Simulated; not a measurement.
# Sr4Mo2Fe2O12, PBE: a self-consistent calculation at fixed positions

Program: an electronic-structure code (development build), plane waves with its own PAW datasets. The cell is a slab in vacuum. It was generated, and needn't be a real material.

## Input

Lengths are in Å, energies in eV and positions fractional. Keys for the starting density, mixing and convergence are left out.

```yaml
crystal:
  lattice:
    - [5.400642, 0.0, 0.0]
    - [2.622506, -5.036409, 0.0]
    - [0.0, 0.0, 17.734672]
  atoms:
    - { symbol: Sr, position: [0.203416, 0.213233, 0.032027] }
    - { symbol: Sr, position: [0.902701, 0.8941, 0.27946] }
    - { symbol: Sr, position: [0.547781, 0.53803, 0.156471] }
    - { symbol: Sr, position: [0.259336, 0.207176, 0.396435] }
    - { symbol: Mo, position: [0.234268, 0.235979, 0.215553] }
    - { symbol: Mo, position: [0.930677, 0.886403, 0.458659] }
    - { symbol: Fe, position: [0.866149, 0.891594, 0.089231] }
    - { symbol: Fe, position: [0.571736, 0.555257, 0.340618] }
    - { symbol: O, position: [0.575988, 0.04309, 0.1462] }
    - { symbol: O, position: [0.260781, 0.717172, 0.392405] }
    - { symbol: O, position: [0.174499, 0.726471, 0.036086] }
    - { symbol: O, position: [0.86972, 0.407087, 0.276588] }
    - { symbol: O, position: [0.060909, 0.041356, 0.146052] }
    - { symbol: O, position: [0.751788, 0.724087, 0.40174] }
    - { symbol: O, position: [0.078332, 0.53402, 0.153088] }
    - { symbol: O, position: [0.741345, 0.22485, 0.397044] }
    - { symbol: O, position: [0.704227, 0.705637, 0.024818] }
    - { symbol: O, position: [0.414734, 0.384505, 0.274155] }
    - { symbol: O, position: [0.72506, 0.200884, 0.033717] }
    - { symbol: O, position: [0.410355, 0.877105, 0.277753] }
kpoints:
  mp_grid: { grid: [4, 4, 1], shift: [0.0, 0.5, 0.0] }
magnetization:
  spin_polarized: false
scf:
  occupations: { method: fermi_dirac }
  lower_state_search: "off"
hamiltonian:
  pseudopotentials: { kind: paw }
  xc: pbe
basis:
  ecutwfc: 420
```

## Result

- Free energy: -39861.9576 eV per cell, -1993.0979 eV per atom (its zero depends on the PAW datasets)
- Energy extrapolated to zero smearing: -39861.5846 eV per cell
- Valence electrons: 172
- k-points at the start of the run: 8
- Spin: not polarised

Electrons near each atom are the smooth valence density's integral over a sphere (radii in Å: Sr 1.40, Mo 1.40, Fe 1.40, O 0.95). The spheres may overlap, only waves up to 11 Å⁻¹ are summed, and the values aren't ionic charges.

| Atom | Electrons |
|---|---|
| Sr 1 | 8.00 |
| Sr 2 | 8.07 |
| Sr 3 | 8.08 |
| Sr 4 | 8.03 |
| Mo 5 | 13.31 |
| Mo 6 | 12.85 |
| Fe 7 | 17.42 |
| Fe 8 | 17.18 |
| O 9 | 5.76 |
| O 10 | 5.73 |
| O 11 | 5.53 |
| O 12 | 5.72 |
| O 13 | 5.67 |
| O 14 | 5.67 |
| O 15 | 5.73 |
| O 16 | 5.65 |
| O 17 | 5.42 |
| O 18 | 5.78 |
| O 19 | 5.52 |
| O 20 | 5.68 |

Long-wave Fourier components of the smooth valence density, as the integral over the cell of the density times exp(-iG·r), in electrons:

| h k l | d, Å | Re | Im |
|---|---|---|---|
| 0 0 1 | 17.735 | 11.1 | -110 |
| 0 0 2 | 8.867 | -2.11 | 0.15 |
| 0 0 3 | 5.912 | 15.6 | -37.6 |
| 0 1 0 | 5.036 | 7.73 | 8.56 |
| 0 1 1 | 4.845 | 7.97 | -2.63 |
| 0 1 -1 | 4.845 | 7.77 | -7.41 |
| 1 0 0 | 4.790 | 6.94 | 10.2 |
| 1 1 0 | 4.729 | 5.40 | 11.8 |
| 1 0 1 | 4.624 | 8.88 | 1.98 |
| 1 0 -1 | 4.624 | 5.16 | -4.89 |
| 1 1 1 | 4.569 | -9.22 | 4.44 |
| 1 1 -1 | 4.569 | -10.6 | 8.89 |
| 0 0 4 | 4.434 | -9.04 | -9.05 |
| 0 1 2 | 4.379 | 12.7 | -1.36 |

This state isn't known to be the ground state. Spin polarisation was switched off, and a magnetic state may lie much lower.
